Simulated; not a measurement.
# RbF11Cu2Pd, a composed functional: a self-consistent calculation at fixed positions

Program: an electronic-structure code (development build), plane waves with its own PAW datasets. The cell is a known structure type with other elements put in, at an estimated volume. It was generated, and needn't be a real material.

## Input

Lengths are in Å, energies in eV and positions fractional. Keys for the starting density, mixing and convergence are left out.

```yaml
crystal:
  lattice:
    - [5.899514, -2.030201, 5.078851]
    - [-0.820498, 5.852991, 0.0]
    - [-2.236555, -2.030201, 5.078851]
  atoms:
    - { symbol: Rb, position: [0.0, 0.0, 0.0] }
    - { symbol: F, position: [0.3479, 0.7396, 0.2608] }
    - { symbol: F, position: [0.6521, 0.2604, 0.7392] }
    - { symbol: F, position: [0.5, 0.5, 0.5] }
    - { symbol: F, position: [0.6985, 0.2033, 0.2204] }
    - { symbol: F, position: [0.3015, 0.7967, 0.7796] }
    - { symbol: Cu, position: [0.2313, 0.4993, 0.5007], spin: 1.0 }
    - { symbol: Cu, position: [0.7687, 0.5007, 0.4993], spin: 1.0 }
    - { symbol: Pd, position: [0.5, 0.0, 0.0], spin: 1.0 }
    - { symbol: F, position: [0.9998, 0.3344, 0.3351] }
    - { symbol: F, position: [0.0002, 0.6656, 0.6649] }
    - { symbol: F, position: [0.3011, 0.2207, 0.2026] }
    - { symbol: F, position: [0.6989, 0.7793, 0.7974] }
    - { symbol: F, position: [0.1098, 0.2662, 0.7336] }
    - { symbol: F, position: [0.8902, 0.7338, 0.2664] }
kpoints:
  mp_grid: { grid: [3, 4, 4], shift: [0.0, 0.5, 0.5] }
magnetization:
  spin_polarized: true
scf:
  occupations: { method: fermi_dirac }
hamiltonian:
  pseudopotentials: { kind: paw }
  xc:
    exchange: { pbe: { weight: 1.0, kappa: 0.926, mu: 0.2003 } }
    correlation: pbesol
basis:
  ecutwfc: 420
```

## Result

- Free energy: -32361.6326 eV per cell, -2157.4422 eV per atom (its zero depends on the PAW datasets)
- Energy extrapolated to zero smearing: -32361.4269 eV per cell
- Valence electrons: 142
- k-points at the start of the run: 24
- Spin: collinear
- Total spin moment of the cell: about 3.3 μB

Electrons near each atom are the smooth valence density's integral over a sphere (radii in Å: Rb 1.40, F 0.96, Cu 1.40, Pd 1.40). The spheres may overlap, only waves up to 11 Å⁻¹ are summed, and the values aren't ionic charges. The spin moments are the program's own, from other spheres that don't overlap.

| Atom | Electrons | Spin moment, μB |
|---|---|---|
| Rb 1 | 7.60 | 0.08 |
| F 2 | 6.57 | 0.04 |
| F 3 | 6.57 | 0.04 |
| F 4 | 6.54 | 0.34 |
| F 5 | 6.57 | 0.08 |
| F 6 | 6.57 | 0.08 |
| Cu 7 | 18.24 | 0.73 |
| Cu 8 | 18.24 | 0.73 |
| Pd 9 | 16.60 | -0.14 |
| F 10 | 6.56 | 0.36 |
| F 11 | 6.56 | 0.36 |
| F 12 | 6.57 | 0.08 |
| F 13 | 6.57 | 0.08 |
| F 14 | 6.58 | 0.23 |
| F 15 | 6.58 | 0.23 |

Long-wave Fourier components of the smooth valence density, as its integral over the cell times exp(-iG·r), in electrons:

| h k l | d, Å | Re | Im |
|---|---|---|---|
| 1 0 0 | 7.231 | -3.65 | 0.00 |
| 0 1 0 | 5.435 | -21.1 | 0.00 |
| 0 0 1 | 5.434 | -21.1 | 0.00 |
| 1 -1 0 | 5.079 | -16.5 | 0.00 |
| 1 0 1 | 5.079 | -16.6 | 0.00 |
| 1 -1 1 | 4.676 | -6.28 | 0.00 |
| 0 1 -1 | 4.262 | 70.3 | 0.00 |
| 1 1 0 | 3.857 | -12.1 | 0.00 |
| 1 0 -1 | 3.857 | -12.1 | 0.00 |
| 2 -1 1 | 3.660 | -16.6 | 0.00 |
| 2 0 0 | 3.615 | -14.6 | 0.00 |
| 0 1 1 | 3.527 | 50.7 | 0.00 |
| 2 -1 0 | 3.494 | 53.0 | 0.00 |
| 2 0 1 | 3.494 | 52.8 | 0.00 |

This state isn't known to be the ground state.
